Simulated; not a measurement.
# Sn4Cu4La2, PBE with spin-orbit coupling: a self-consistent calculation at fixed positions

Program: an electronic-structure code (development build), plane waves with its own PAW datasets. The cell matches entry 1524265 of the Crystallography Open Database, at 0.972 times its volume per atom.

## Input

Lengths are in Å, energies in eV and positions fractional. Keys for the starting density, mixing and convergence are left out.

```yaml
crystal:
  lattice:
    - [4.42154, 0.0, 0.0]
    - [0.0, 4.42154, 0.0]
    - [0.0, 0.0, 10.409042]
  atoms:
    - { symbol: Sn, position: [0.0, 0.5, 0.8785] }
    - { symbol: Sn, position: [0.5, 0.0, 0.1215] }
    - { symbol: Cu, position: [0.0, 0.5, 0.6303] }
    - { symbol: Cu, position: [0.5, 0.0, 0.3697] }
    - { symbol: La, position: [0.0, 0.5, 0.239] }
    - { symbol: La, position: [0.5, 0.0, 0.761] }
    - { symbol: Sn, position: [0.0, 0.0, 0.5] }
    - { symbol: Sn, position: [0.5, 0.5, 0.5] }
    - { symbol: Cu, position: [0.0, 0.0, 0.0] }
    - { symbol: Cu, position: [0.5, 0.5, 0.0] }
kpoints:
  mp_grid: { grid: [4, 4, 2], shift: [0.5, 0.5, 0.0] }
magnetization:
  noncollinear: true
  spin_orbit: true
scf:
  occupations: { method: fermi_dirac }
hamiltonian:
  pseudopotentials: { kind: paw_fr }
  xc: pbe
basis:
  ecutwfc: 420
```

## Result

- Free energy: -63122.6492 eV per cell, -6312.2649 eV per atom (its zero depends on the PAW datasets)
- Energy extrapolated to zero smearing: -63122.5672 eV per cell
- Valence electrons: 154
- k-points at the start of the run: 6
- Spin: spinor wavefunctions, with every site's spin moment under 0.01 μB

Electrons near each atom are the smooth valence density's integral over a sphere (radii in Å: Sn 1.40, Cu 1.40, La 1.40). The spheres may overlap, only waves up to 11 Å⁻¹ are summed, and the values aren't ionic charges.

| Atom | Electrons |
|---|---|
| Sn 1 | 12.54 |
| Sn 2 | 12.54 |
| Cu 3 | 18.76 |
| Cu 4 | 18.76 |
| La 5 | 8.22 |
| La 6 | 8.22 |
| Sn 7 | 12.44 |
| Sn 8 | 12.44 |
| Cu 9 | 18.74 |
| Cu 10 | 18.74 |

Long-wave Fourier components of the smooth valence density, as its integral over the cell times exp(-iG·r), in electrons:

| h k l | d, Å | Re | Im |
|---|---|---|---|
| 0 0 1 | 10.409 | 5.79 | 0.00 |
| 0 0 2 | 5.205 | 40.9 | 0.00 |
| 0 1 1 | 4.070 | 0.00 | -25.8 |
| 0 1 -1 | 4.070 | 0.00 | 25.8 |
| 1 0 1 | 4.070 | 0.00 | 25.8 |
| 1 0 -1 | 4.070 | 0.00 | -25.8 |
| 0 0 3 | 3.470 | 22.4 | 0.00 |
| 0 1 2 | 3.370 | 0.00 | 13.9 |
| 0 1 -2 | 3.370 | 0.00 | -13.9 |
| 1 0 2 | 3.370 | 0.00 | -13.9 |
| 1 0 -2 | 3.370 | 0.00 | 13.9 |
| 1 1 0 | 3.127 | -8.34 | 0.00 |
| 1 -1 0 | 3.127 | -8.34 | 0.00 |
| 1 1 1 | 2.994 | 20.3 | 0.00 |

This state isn't known to be the ground state.
